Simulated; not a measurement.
# Sb2B4H8F2, a composed functional: a self-consistent calculation at fixed positions

Program: an electronic-structure code (development build), plane waves with its own PAW datasets. The cell is a known structure type with other elements put in, then strained and with its atoms displaced. It was generated, and needn't be a real material.

## Input

Lengths are in Å, energies in eV and positions fractional. Keys for the starting density, mixing and convergence are left out.

```yaml
crystal:
  lattice:
    - [4.214147, 0.005938, -0.002573]
    - [-1.5575, 6.059295, 0.054847]
    - [-0.611701, -0.465673, 6.840164]
  atoms:
    - { symbol: Sb, position: [0.372823, 0.584891, 0.292299] }
    - { symbol: Sb, position: [0.613976, 0.427325, 0.711751] }
    - { symbol: B, position: [0.015204, 0.956501, 0.298638] }
    - { symbol: B, position: [0.98666, 0.051712, 0.721342] }
    - { symbol: H, position: [0.325451, 0.964182, 0.287] }
    - { symbol: H, position: [0.676895, 0.035322, 0.721443] }
    - { symbol: F, position: [0.536446, 0.236627, 0.092063] }
    - { symbol: F, position: [0.500308, 0.777304, 0.897977] }
    - { symbol: H, position: [0.87121, 0.745442, 0.297472] }
    - { symbol: H, position: [0.215157, 0.253214, 0.704385] }
    - { symbol: B, position: [0.608503, 0.179996, 0.278277] }
    - { symbol: B, position: [0.413192, 0.850639, 0.720391] }
    - { symbol: H, position: [0.543769, 0.336166, 0.423124] }
    - { symbol: H, position: [0.414123, 0.636646, 0.568902] }
    - { symbol: H, position: [0.902981, 0.138426, 0.287556] }
    - { symbol: H, position: [0.110859, 0.879986, 0.704015] }
kpoints:
  mp_grid: { grid: [5, 3, 3], shift: [0.0, 0.0, 0.0] }
magnetization:
  spin_polarized: false
scf:
  occupations: { method: fermi_dirac }
  lower_state_search: "off"
hamiltonian:
  pseudopotentials: { kind: paw }
  xc: { exchange: { b88: 0.52, pbe: 0.48 }, correlation: pbe }
basis:
  ecutwfc: 420
```

## Result

- Free energy: -15347.3691 eV per cell, -959.2106 eV per atom (its zero depends on the PAW datasets)
- Energy extrapolated to zero smearing: -15347.2669 eV per cell
- Valence electrons: 64
- k-points at the start of the run: 23
- Spin: not polarised

Electrons near each atom are the smooth valence density's integral over a sphere (radii in Å: Sb 1.40, B 1.15, H 0.66, F 0.96). The spheres may overlap, only waves up to 11 Å⁻¹ are summed, and the values aren't ionic charges.

| Atom | Electrons |
|---|---|
| Sb 1 | 13.01 |
| Sb 2 | 13.08 |
| B 3 | 2.80 |
| B 4 | 2.76 |
| H 5 | 0.74 |
| H 6 | 0.80 |
| F 7 | 6.81 |
| F 8 | 6.82 |
| H 9 | 0.71 |
| H 10 | 0.74 |
| B 11 | 3.68 |
| B 12 | 3.69 |
| H 13 | 0.69 |
| H 14 | 0.67 |
| H 15 | 0.79 |
| H 16 | 0.80 |

Long-wave Fourier components of the smooth valence density, as its integral over the cell times exp(-iG·r), in electrons:

| h k l | d, Å | Re | Im |
|---|---|---|---|
| 0 0 1 | 6.844 | -0.93 | 0.45 |
| 0 1 0 | 6.051 | -11.8 | 0.27 |
| 0 1 -1 | 4.672 | 3.70 | -0.92 |
| 0 1 1 | 4.406 | 6.67 | -0.31 |
| 1 0 0 | 4.062 | -26.9 | 0.46 |
| 1 -1 0 | 3.851 | 4.72 | 0.37 |
| 1 0 -1 | 3.660 | 4.99 | 3.09 |
| 1 -1 -1 | 3.444 | -12.5 | -2.16 |
| 0 0 2 | 3.422 | -21.3 | 1.09 |
| 1 0 1 | 3.347 | -14.8 | 0.38 |
| 1 -1 1 | 3.275 | 3.61 | 1.76 |
| 0 1 -2 | 3.057 | 21.8 | -1.29 |
| 1 1 0 | 3.037 | 20.8 | 0.34 |
| 0 2 0 | 3.026 | -0.33 | 0.26 |

This state isn't known to be the ground state.
